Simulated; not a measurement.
# Rb2KBr6Al, a composed functional: a self-consistent calculation at fixed positions

Program: an electronic-structure code (development build), plane waves with its own PAW datasets. The cell is a known structure type with other elements put in, then strained and with its atoms displaced. It was generated, and needn't be a real material.

## Input

Lengths are in Å, energies in eV and positions fractional. Keys for the starting density, mixing and convergence are left out.

```yaml
crystal:
  lattice:
    - [0.094744, 5.426482, 5.202318]
    - [5.148352, 0.019863, 5.277199]
    - [5.128638, 5.481649, 0.039577]
  atoms:
    - { symbol: Rb, position: [0.235009, 0.266988, 0.255644] }
    - { symbol: Rb, position: [0.740001, 0.772373, 0.735711] }
    - { symbol: K, position: [0.515089, 0.502973, 0.482383] }
    - { symbol: Br, position: [0.773367, 0.222056, 0.231484] }
    - { symbol: Br, position: [0.21263, 0.800476, 0.200321] }
    - { symbol: Br, position: [0.236015, 0.761556, 0.769348] }
    - { symbol: Br, position: [0.740854, 0.219886, 0.799695] }
    - { symbol: Br, position: [0.249547, 0.185723, 0.793093] }
    - { symbol: Br, position: [0.787159, 0.77501, 0.210573] }
    - { symbol: Al, position: [0.999352, 0.980956, 0.010836] }
kpoints:
  mp_grid: { grid: [2, 2, 2], shift: [0, 0, 0] }
magnetization:
  spin_polarized: false
scf:
  occupations: { method: cold, width: 0.023 }
hamiltonian:
  pseudopotentials: { kind: paw }
  xc:
    exchange: pbe
    correlation: pbe
    exx: { coeff: 0.135, omega: 0.181 }
basis:
  ecutwfc: 420
```

## Result

The hybrid ran on the mesh above. Its free energy and density were then corrected to a 3×3×3 mesh, by adding the change that a PBE run showed between the two meshes.

- Free energy: -25331.4678 eV per cell, -2533.1468 eV per atom (its zero depends on the PAW datasets)
- Valence electrons: 72
- k-points at the start of the run: 8
- Spin: not polarised

Electrons near each atom are the smooth valence density's integral over a sphere (radii in Å: Rb 1.40, K 1.40, Br 1.40, Al 1.40). The spheres may overlap, only waves up to 11 Å⁻¹ are summed, and the values aren't ionic charges.

| Atom | Electrons |
|---|---|
| Rb 1 | 7.44 |
| Rb 2 | 7.45 |
| K 3 | 7.99 |
| Br 4 | 6.26 |
| Br 5 | 6.31 |
| Br 6 | 6.25 |
| Br 7 | 6.17 |
| Br 8 | 6.24 |
| Br 9 | 6.32 |
| Al 10 | 2.96 |

Long-wave Fourier components of the smooth valence density, as its integral over the cell times exp(-iG·r), in electrons:

| h k l | d, Å | Re | Im |
|---|---|---|---|
| 1 1 1 | 6.119 | -0.45 | 0.26 |
| 0 1 0 | 6.088 | 2.06 | 0.55 |
| 0 0 1 | 6.052 | 1.35 | -0.94 |
| 1 0 0 | 5.969 | -1.70 | 0.67 |
| 1 0 1 | 5.444 | 7.11 | -4.62 |
| 1 1 0 | 5.219 | 6.72 | 1.04 |
| 0 1 1 | 5.090 | 6.20 | 1.99 |
| 0 1 -1 | 3.780 | 11.6 | -2.25 |
| 2 1 1 | 3.754 | 9.98 | -0.85 |
| 1 1 2 | 3.745 | 10.2 | -0.14 |
| 1 -1 0 | 3.692 | 9.50 | -1.26 |
| 1 2 1 | 3.685 | 10.0 | -2.69 |
| 1 0 -1 | 3.604 | 9.41 | 1.44 |
| 2 1 2 | 3.263 | -8.09 | -0.98 |

This state isn't known to be the ground state.
